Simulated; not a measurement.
# Cu2Sb2C7, a composed functional: a self-consistent calculation at fixed positions

Program: an electronic-structure code (development build), plane waves with its own PAW datasets. The cell is a known structure type with other elements put in, then strained and with its atoms displaced. It was generated, and needn't be a real material.

## Input

Lengths are in Å, energies in eV and positions fractional. Keys for the starting density, mixing and convergence are left out.

```yaml
crystal:
  lattice:
    - [3.805506, 4.184624, -0.00248]
    - [3.762175, -4.147465, 0.124333]
    - [1.713564, 0.078766, -4.524284]
  atoms:
    - { symbol: Cu, position: [0.330359, 0.687226, 0.495672] }
    - { symbol: Cu, position: [0.674006, 0.31257, 0.513984] }
    - { symbol: Sb, position: [0.196665, 0.200506, 0.103068] }
    - { symbol: Sb, position: [0.787579, 0.783549, 0.918174] }
    - { symbol: C, position: [0.00527, 0.007684, 0.996463] }
    - { symbol: C, position: [0.399721, 0.405762, 0.763209] }
    - { symbol: C, position: [0.58361, 0.601139, 0.244134] }
    - { symbol: C, position: [0.391287, 0.060858, 0.308071] }
    - { symbol: C, position: [0.938886, 0.618718, 0.702872] }
    - { symbol: C, position: [0.62501, 0.948217, 0.696825] }
    - { symbol: C, position: [0.061806, 0.390469, 0.291603] }
kpoints:
  mp_grid: { grid: [4, 4, 4], shift: [0.0, 0.0, 0.5] }
magnetization:
  spin_polarized: false
scf:
  occupations: { method: gaussian, width: 0.0783 }
  lower_state_search: "off"
hamiltonian:
  pseudopotentials: { kind: paw }
  xc: { exchange: b88, correlation: lda }
basis:
  ecutwfc: 420
```

## Result

- Free energy: -28210.4164 eV per cell, -2564.5833 eV per atom (its zero depends on the PAW datasets)
- Energy extrapolated to zero smearing: -28210.4014 eV per cell
- Valence electrons: 96
- k-points at the start of the run: 32
- Spin: not polarised

Electrons near each atom are the smooth valence density's integral over a sphere (radii in Å: Cu 1.40, Sb 1.40, C 1.06). The spheres may overlap, only waves up to 11 Å⁻¹ are summed, and the values aren't ionic charges.

| Atom | Electrons |
|---|---|
| Cu 1 | 19.18 |
| Cu 2 | 19.00 |
| Sb 3 | 15.35 |
| Sb 4 | 15.29 |
| C 5 | 4.30 |
| C 6 | 3.88 |
| C 7 | 4.07 |
| C 8 | 3.72 |
| C 9 | 3.94 |
| C 10 | 3.78 |
| C 11 | 3.95 |

Long-wave Fourier components of the smooth valence density, as its integral over the cell times exp(-iG·r), in electrons:

| h k l | d, Å | Re | Im |
|---|---|---|---|
| 0 1 0 | 5.415 | -7.81 | 0.23 |
| 1 0 0 | 5.409 | -10.3 | 0.41 |
| 0 0 1 | 4.550 | -14.4 | -0.21 |
| 1 -1 0 | 4.164 | 4.81 | 0.78 |
| 1 0 1 | 4.085 | 7.40 | -0.33 |
| 0 1 1 | 3.981 | 7.13 | -0.30 |
| 1 1 0 | 3.560 | 8.49 | -1.70 |
| 1 1 1 | 3.423 | -52.4 | 0.49 |
| 0 1 -1 | 3.135 | 26.9 | 1.46 |
| 1 -1 1 | 3.120 | 40.0 | -1.51 |
| 1 0 -1 | 3.085 | 33.4 | 1.28 |
| 1 -1 -1 | 3.026 | 35.5 | 1.20 |
| 0 2 0 | 2.708 | -26.3 | -1.96 |
| 2 0 0 | 2.704 | -21.6 | -1.01 |

This state isn't known to be the ground state.
